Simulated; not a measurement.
# F6B2, a composed functional: a self-consistent calculation at fixed positions

Program: an electronic-structure code (development build), plane waves with its own PAW datasets. The cell is a crystal's, with a point defect. It was generated, and needn't be a real material.

## Input

Lengths are in Å, energies in eV and positions fractional. Keys for the starting density, mixing and convergence are left out.

```yaml
crystal:
  lattice:
    - [4.297408, 0.084316, -0.150121]
    - [-2.075684, 3.67993, 0.071184]
    - [-0.191051, -2.485633, 4.269553]
  atoms:
    - { symbol: F, position: [0.997021, 0.017381, 0.022121] }
    - { symbol: B, position: [0.517995, 0.027406, 0.48673] }
    - { symbol: F, position: [0.916127, 0.526655, 0.76089] }
    - { symbol: F, position: [0.248433, 0.142446, 0.738387] }
    - { symbol: B, position: [0.585268, 0.813984, 0.7381] }
    - { symbol: F, position: [0.064204, 0.494306, 0.238783] }
    - { symbol: F, position: [0.784306, 0.85828, 0.242288] }
    - { symbol: F, position: [0.424665, 0.176952, 0.232491] }
kpoints:
  mp_grid: { grid: [5, 6, 4], shift: [0.5, 0.0, 0.0] }
magnetization:
  spin_polarized: false
scf:
  occupations: { method: fermi_dirac }
  lower_state_search: "off"
hamiltonian:
  pseudopotentials: { kind: paw }
  xc: { exchange: r2scan, correlation: pbesol }
basis:
  ecutwfc: 500
```

## Result

- Free energy: -5163.0912 eV per cell, -645.3864 eV per atom (its zero depends on the PAW datasets)
- Energy extrapolated to zero smearing: -5162.9848 eV per cell
- Valence electrons: 48
- k-points at the start of the run: 62
- Spin: not polarised

Electrons near each atom are the smooth valence density's integral over a sphere (radii in Å: F 0.96, B 1.15). The spheres may overlap, only waves up to 11 Å⁻¹ are summed, and the values aren't ionic charges.

| Atom | Electrons |
|---|---|
| F 1 | 6.69 |
| B 2 | 2.56 |
| F 3 | 6.69 |
| F 4 | 6.66 |
| B 5 | 2.06 |
| F 6 | 6.64 |
| F 7 | 6.64 |
| F 8 | 6.74 |

Long-wave Fourier components of the smooth valence density, as the integral over the cell of the density times exp(-iG·r), in electrons:

| h k l | d, Å | Re | Im |
|---|---|---|---|
| 0 0 1 | 4.259 | 5.41 | -5.45 |
| 0 1 -1 | 3.572 | 2.06 | 2.19 |
| 1 -1 0 | 3.568 | 4.43 | -6.15 |
| 1 0 0 | 3.566 | 9.66 | -1.22 |
| 1 0 -1 | 3.342 | 4.00 | -1.57 |
| 0 1 0 | 3.215 | 5.33 | -4.09 |
| 1 -1 1 | 3.095 | 10.8 | -0.28 |
| 1 -1 -1 | 2.477 | -0.12 | 0.62 |
| 0 1 -2 | 2.424 | 7.11 | 5.04 |
| 1 0 1 | 2.370 | 7.90 | 2.23 |
| 1 1 -1 | 2.184 | -8.04 | -1.49 |
| 1 0 -2 | 2.179 | 0.31 | 1.66 |
| 2 -1 0 | 2.144 | -5.61 | 3.82 |
| 0 0 2 | 2.130 | -16.8 | -3.25 |

This state isn't known to be the ground state.
